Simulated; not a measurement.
# CeS2Be, a composed functional: a self-consistent calculation at fixed positions

Program: an electronic-structure code (development build), plane waves with its own PAW datasets. The cell is a known structure type with other elements put in, at an estimated volume. It was generated, and needn't be a real material.

## Input

Lengths are in Å, energies in eV and positions fractional. Keys for the starting density, mixing and convergence are left out.

```yaml
crystal:
  lattice:
    - [1.842547, 3.191381, 0.0]
    - [-1.842547, 3.191381, 0.0]
    - [0.0, -2.127588, 6.783729]
  atoms:
    - { symbol: Ce, position: [0.5, 0.5, 0.5] }
    - { symbol: S, position: [0.2321, 0.2321, 0.6963] }
    - { symbol: S, position: [0.7679, 0.7679, 0.3037] }
    - { symbol: Be, position: [0.0, 0.0, 0.0] }
kpoints:
  mp_grid: { grid: [6, 6, 3], shift: [0.5, 0.5, 0.0] }
magnetization:
  spin_polarized: false
scf:
  occupations: { method: cold, width: 0.1711 }
  lower_state_search: "off"
hamiltonian:
  pseudopotentials: { kind: paw }
  xc: { exchange: b88, correlation: lyp }
basis:
  ecutwfc: 420
```

## Result

- Free energy: -8501.1689 eV per cell, -2125.2922 eV per atom (its zero depends on the PAW datasets)
- Energy extrapolated to zero smearing: -8501.1667 eV per cell
- Valence electrons: 26
- k-points at the start of the run: 33
- Spin: not polarised

Electrons near each atom are the smooth valence density's integral over a sphere (radii in Å: Ce 1.40, S 1.32, Be 1.31). The spheres may overlap, only waves up to 11 Å⁻¹ are summed, and the values aren't ionic charges.

| Atom | Electrons |
|---|---|
| Ce 1 | 9.87 |
| S 2 | 5.63 |
| S 3 | 5.63 |
| Be 4 | 1.08 |

Long-wave Fourier components of the smooth valence density, as its integral over the cell times exp(-iG·r), in electrons:

| h k l | d, Å | Re | Im |
|---|---|---|---|
| 0 0 1 | 6.784 | -11.6 | 0.00 |
| 0 0 2 | 3.392 | 1.30 | 0.00 |
| 1 1 -1 | 3.153 | -3.84 | 0.00 |
| 0 1 0 | 3.153 | -3.84 | 0.00 |
| 1 0 0 | 3.153 | -3.84 | 0.00 |
| 1 1 0 | 3.045 | -0.24 | 0.00 |
| 0 1 -1 | 3.045 | -0.24 | 0.00 |
| 1 0 -1 | 3.045 | -0.24 | 0.00 |
| 0 1 1 | 2.704 | 8.01 | 0.00 |
| 1 0 1 | 2.704 | 8.01 | 0.00 |
| 1 1 -2 | 2.704 | 8.01 | 0.00 |
| 1 1 1 | 2.511 | -0.94 | 0.00 |
| 0 1 -2 | 2.511 | -0.94 | 0.00 |
| 1 0 -2 | 2.511 | -0.94 | 0.00 |

This state isn't known to be the ground state.
